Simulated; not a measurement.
# VRu3, a composed functional: a self-consistent calculation at fixed positions

Program: an electronic-structure code (development build), plane waves with its own PAW datasets. The cell is a known structure type with other elements put in, then strained and with its atoms displaced. It was generated, and needn't be a real material.

## Input

Lengths are in Å, energies in eV and positions fractional. Keys for the starting density, mixing and convergence are left out.

```yaml
crystal:
  lattice:
    - [3.827784, -0.060962, -0.0151]
    - [-0.060962, 3.963291, -0.049497]
    - [-0.0151, -0.049497, 3.724923]
  atoms:
    - { symbol: V, position: [0.015049, 0.006642, 0.982917] }
    - { symbol: Ru, position: [0.994274, 0.526038, 0.514997] }
    - { symbol: Ru, position: [0.484411, 0.006159, 0.478956] }
    - { symbol: Ru, position: [0.493412, 0.510787, 0.995733] }
kpoints:
  mp_grid: { grid: [5, 5, 5], shift: [0.0, 0.5, 0.0] }
magnetization:
  spin_polarized: false
scf:
  occupations: { method: fermi_dirac }
  lower_state_search: "off"
hamiltonian:
  pseudopotentials: { kind: paw }
  xc: { exchange: r2scan, correlation: pbesol }
basis:
  ecutwfc: 500
```

## Result

- Free energy: -20615.6080 eV per cell, -5153.9020 eV per atom (its zero depends on the PAW datasets)
- Energy extrapolated to zero smearing: -20615.5257 eV per cell
- Valence electrons: 61
- k-points at the start of the run: 63
- Spin: not polarised

Electrons near each atom are the smooth valence density's integral over a sphere (radii in Å: V 1.40, Ru 1.40). The spheres may overlap, only waves up to 11 Å⁻¹ are summed, and the values aren't ionic charges.

| Atom | Electrons |
|---|---|
| V 1 | 12.39 |
| Ru 2 | 15.36 |
| Ru 3 | 15.35 |
| Ru 4 | 15.35 |

Long-wave Fourier components of the smooth valence density, as its integral over the cell times exp(-iG·r), in electrons:

| h k l | d, Å | Re | Im |
|---|---|---|---|
| 0 1 0 | 3.961 | -1.80 | 1.87 |
| 1 0 0 | 3.826 | -1.89 | -2.14 |
| 0 0 1 | 3.724 | -1.77 | 0.91 |
| 1 -1 0 | 2.796 | -0.98 | -2.50 |
| 0 1 -1 | 2.749 | -1.07 | 0.58 |
| 1 1 0 | 2.710 | -1.08 | -0.69 |
| 1 0 -1 | 2.680 | -1.14 | -3.11 |
| 0 1 1 | 2.679 | -1.31 | -2.17 |
| 1 0 1 | 2.657 | -1.22 | 1.98 |
| 1 -1 1 | 2.249 | 26.8 | 3.84 |
| 1 -1 -1 | 2.223 | 26.3 | 1.53 |
| 1 1 -1 | 2.216 | 26.4 | -2.61 |
| 1 1 1 | 2.167 | 25.4 | -0.37 |
| 0 2 0 | 1.980 | 22.1 | -3.47 |

This state isn't known to be the ground state.
